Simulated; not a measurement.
# LuSnAg2Se4, PBE: a self-consistent calculation at fixed positions

Program: an electronic-structure code (development build), plane waves with its own PAW datasets. The cell is a known structure type with other elements put in, at an estimated volume. It was generated, and needn't be a real material.

## Input

Lengths are in Å, energies in eV and positions fractional. Keys for the starting density, mixing and convergence are left out.

```yaml
crystal:
  lattice:
    - [-3.478829, 3.666573, 4.076333]
    - [3.478829, -3.666573, 4.076333]
    - [3.478829, 3.666573, -4.076333]
  atoms:
    - { symbol: Lu, position: [0.0, 0.0, 0.0] }
    - { symbol: Sn, position: [0.5, 0.5, 0.0] }
    - { symbol: Ag, position: [0.69269, 0.19269, 0.5] }
    - { symbol: Ag, position: [0.30731, 0.80731, 0.5] }
    - { symbol: Se, position: [0.52386, 0.53313, 0.40103] }
    - { symbol: Se, position: [0.1321, 0.12283, 0.59897] }
    - { symbol: Se, position: [0.47614, 0.87717, 0.00927] }
    - { symbol: Se, position: [0.8679, 0.46687, 0.99073] }
kpoints:
  mp_grid: { grid: [4, 4, 4], shift: [0.0, 0.0, 0.0] }
magnetization:
  spin_polarized: false
scf:
  occupations: { method: fermi_dirac, width: 0.0956 }
  lower_state_search: "off"
hamiltonian:
  pseudopotentials: { kind: paw }
  xc: pbe
basis:
  ecutwfc: 420
```

## Result

- Free energy: -57816.3771 eV per cell, -7227.0471 eV per atom (its zero depends on the PAW datasets)
- Energy extrapolated to zero smearing: -57816.3184 eV per cell
- Valence electrons: 141
- k-points at the start of the run: 18
- Spin: not polarised

Electrons near each atom are the smooth valence density's integral over a sphere (radii in Å: Lu 1.40, Sn 1.40, Ag 1.40, Se 1.40). The spheres may overlap, only waves up to 11 Å⁻¹ are summed, and the values aren't ionic charges.

| Atom | Electrons |
|---|---|
| Lu 1 | 22.50 |
| Sn 2 | 12.51 |
| Ag 3 | 18.08 |
| Ag 4 | 18.08 |
| Se 5 | 15.11 |
| Se 6 | 15.11 |
| Se 7 | 15.11 |
| Se 8 | 15.11 |

Long-wave Fourier components of the smooth valence density, as its integral over the cell times exp(-iG·r), in electrons:

| h k l | d, Å | Re | Im |
|---|---|---|---|
| 0 1 -1 | 5.452 | -10.4 | 0.00 |
| 1 0 0 | 5.452 | -10.4 | 0.00 |
| 1 0 -1 | 5.292 | 14.4 | 0.00 |
| 0 1 0 | 5.292 | 14.4 | 0.00 |
| 0 0 1 | 5.047 | 4.82 | 0.00 |
| 1 -1 0 | 5.047 | 4.82 | 0.00 |
| 1 1 -1 | 4.076 | -21.4 | 0.00 |
| 1 -1 1 | 3.667 | 18.9 | 0.00 |
| 1 -1 -1 | 3.479 | 15.1 | 0.00 |
| 0 2 -1 | 3.171 | 43.4 | 33.9 |
| 1 1 0 | 3.171 | 43.4 | -33.9 |
| 1 1 -2 | 3.171 | 43.4 | -33.9 |
| 2 0 -1 | 3.171 | 43.4 | 33.9 |
| 0 1 -2 | 3.014 | 22.4 | 23.4 |

This state isn't known to be the ground state.
